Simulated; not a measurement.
# Sb2Y2, PBE0: a self-consistent calculation at fixed positions

Program: an electronic-structure code (development build), plane waves with its own PAW datasets. The cell is strained, with displaced atoms. It was generated, and needn't be a real material.

## Input

Lengths are in Å, energies in eV and positions fractional. Keys for the starting density, mixing and convergence are left out.

```yaml
crystal:
  lattice:
    - [-2.970759, 0.075158, 3.003195]
    - [3.027357, 0.134259, 3.059794]
    - [0.059101, 6.0931, 0.209418]
  atoms:
    - { symbol: Sb, position: [0.000769, 0.962987, 0.00045] }
    - { symbol: Sb, position: [0.480221, 0.512202, 0.504406] }
    - { symbol: "Y", position: [0.019267, 0.997672, 0.503255] }
    - { symbol: "Y", position: [0.490438, 0.513264, 0.99382] }
kpoints:
  mp_grid: { grid: [3, 3, 2], shift: [0, 0, 0] }
magnetization:
  spin_polarized: false
scf:
  occupations: { method: fermi_dirac }
hamiltonian:
  pseudopotentials: { kind: paw }
  xc: pbe0
basis:
  ecutwfc: 420
```

## Result

The hybrid ran on the mesh above. Its free energy and density were then corrected to a 4×4×3 mesh, by adding the change that a PBE run showed between the two meshes.

- Free energy: -20682.6300 eV per cell, -5170.6575 eV per atom (its zero depends on the PAW datasets)
- Valence electrons: 52
- k-points at the start of the run: 10
- Spin: not polarised

Electrons near each atom are the smooth valence density's integral over a sphere (radii in Å: Sb 1.40, Y 1.40). The spheres may overlap, only waves up to 11 Å⁻¹ are summed, and the values aren't ionic charges.

| Atom | Electrons |
|---|---|
| Sb 1 | 13.40 |
| Sb 2 | 13.39 |
| Y 3 | 8.85 |
| Y 4 | 8.86 |

Long-wave Fourier components of the smooth valence density, as its integral over the cell times exp(-iG·r), in electrons:

| h k l | d, Å | Re | Im |
|---|---|---|---|
| 0 0 1 | 6.081 | 0.00 | 0.85 |
| 0 1 0 | 4.298 | -0.25 | 4.24 |
| 1 0 0 | 4.222 | 0.04 | -2.77 |
| 0 1 1 | 3.617 | 7.74 | 1.60 |
| 1 0 1 | 3.526 | 8.03 | 1.17 |
| 1 0 -1 | 3.413 | 7.79 | 1.96 |
| 0 1 -1 | 3.412 | 7.64 | 2.36 |
| 0 0 2 | 3.041 | 28.5 | -0.36 |
| 1 1 0 | 3.026 | 28.2 | 1.80 |
| 1 -1 0 | 2.998 | 27.5 | -0.28 |
| 1 1 1 | 2.786 | -0.17 | 2.37 |
| 1 -1 -1 | 2.709 | -0.01 | -2.75 |
| 1 -1 1 | 2.670 | -0.13 | -1.78 |
| 1 1 -1 | 2.638 | -0.18 | 1.31 |

This state isn't known to be the ground state.
